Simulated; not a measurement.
# Ir3ErB2, r2SCANh: a self-consistent calculation at fixed positions

Program: an electronic-structure code (development build), plane waves with its own PAW datasets. The cell is a known structure type with other elements put in, at an estimated volume. It was generated, and needn't be a real material.

## Input

Lengths are in Å, energies in eV and positions fractional. Keys for the starting density, mixing and convergence are left out.

```yaml
crystal:
  lattice:
    - [2.656621, 4.601399, 0.0]
    - [-2.656621, 4.601399, 0.0]
    - [0.0, 0.0, 3.149526]
  atoms:
    - { symbol: Ir, position: [0.5, 0.5, 0.5] }
    - { symbol: Ir, position: [0.5, 0.0, 0.5] }
    - { symbol: Ir, position: [0.0, 0.5, 0.5] }
    - { symbol: Er, position: [0.0, 0.0, 0.0] }
    - { symbol: B, position: [0.3333, 0.3334, 0.0] }
    - { symbol: B, position: [0.6666, 0.6667, 0.0] }
kpoints:
  mp_grid: { grid: [2, 2, 3], shift: [0, 0, 0] }
magnetization:
  spin_polarized: false
scf:
  occupations: { method: fermi_dirac }
hamiltonian:
  pseudopotentials: { kind: paw }
  xc: r2scanh
basis:
  ecutwfc: 500
```

## Result

The hybrid ran on the mesh above. Its free energy and density were then corrected to a 4×4×6 mesh, by adding the change that an r2SCAN run showed between the two meshes.

- Free energy: -48252.8211 eV per cell, -8042.1369 eV per atom (its zero depends on the PAW datasets)
- Valence electrons: 79
- k-points at the start of the run: 6
- Spin: not polarised

Electrons near each atom are the smooth valence density's integral over a sphere (radii in Å: Ir 1.40, Er 1.40, B 1.15). The spheres may overlap, only waves up to 11 Å⁻¹ are summed, and the values aren't ionic charges.

| Atom | Electrons |
|---|---|
| Ir 1 | 16.53 |
| Ir 2 | 16.53 |
| Ir 3 | 16.53 |
| Er 4 | 20.09 |
| B 5 | 3.24 |
| B 6 | 3.24 |

Long-wave Fourier components of the smooth valence density, as its integral over the cell times exp(-iG·r), in electrons:

| h k l | d, Å | Re | Im |
|---|---|---|---|
| 0 1 0 | 4.601 | 2.47 | 0.00 |
| 1 0 0 | 4.601 | 2.47 | 0.00 |
| 1 1 0 | 4.601 | 2.49 | 0.00 |
| 0 0 1 | 3.150 | -13.4 | 0.00 |
| 1 -1 0 | 2.657 | 6.56 | 0.00 |
| 1 2 0 | 2.657 | 6.57 | 0.00 |
| 2 1 0 | 2.657 | 6.57 | 0.00 |
| 0 1 1 | 2.599 | 20.6 | 0.00 |
| 0 1 -1 | 2.599 | 20.6 | 0.00 |
| 1 0 1 | 2.599 | 20.6 | 0.00 |
| 1 0 -1 | 2.599 | 20.6 | 0.00 |
| 1 1 1 | 2.599 | 20.6 | 0.00 |
| 1 1 -1 | 2.599 | 20.6 | 0.00 |
| 0 2 0 | 2.301 | 32.5 | 0.00 |

A later search on this cell and these settings reached a lower state, so the state above isn't the ground state.
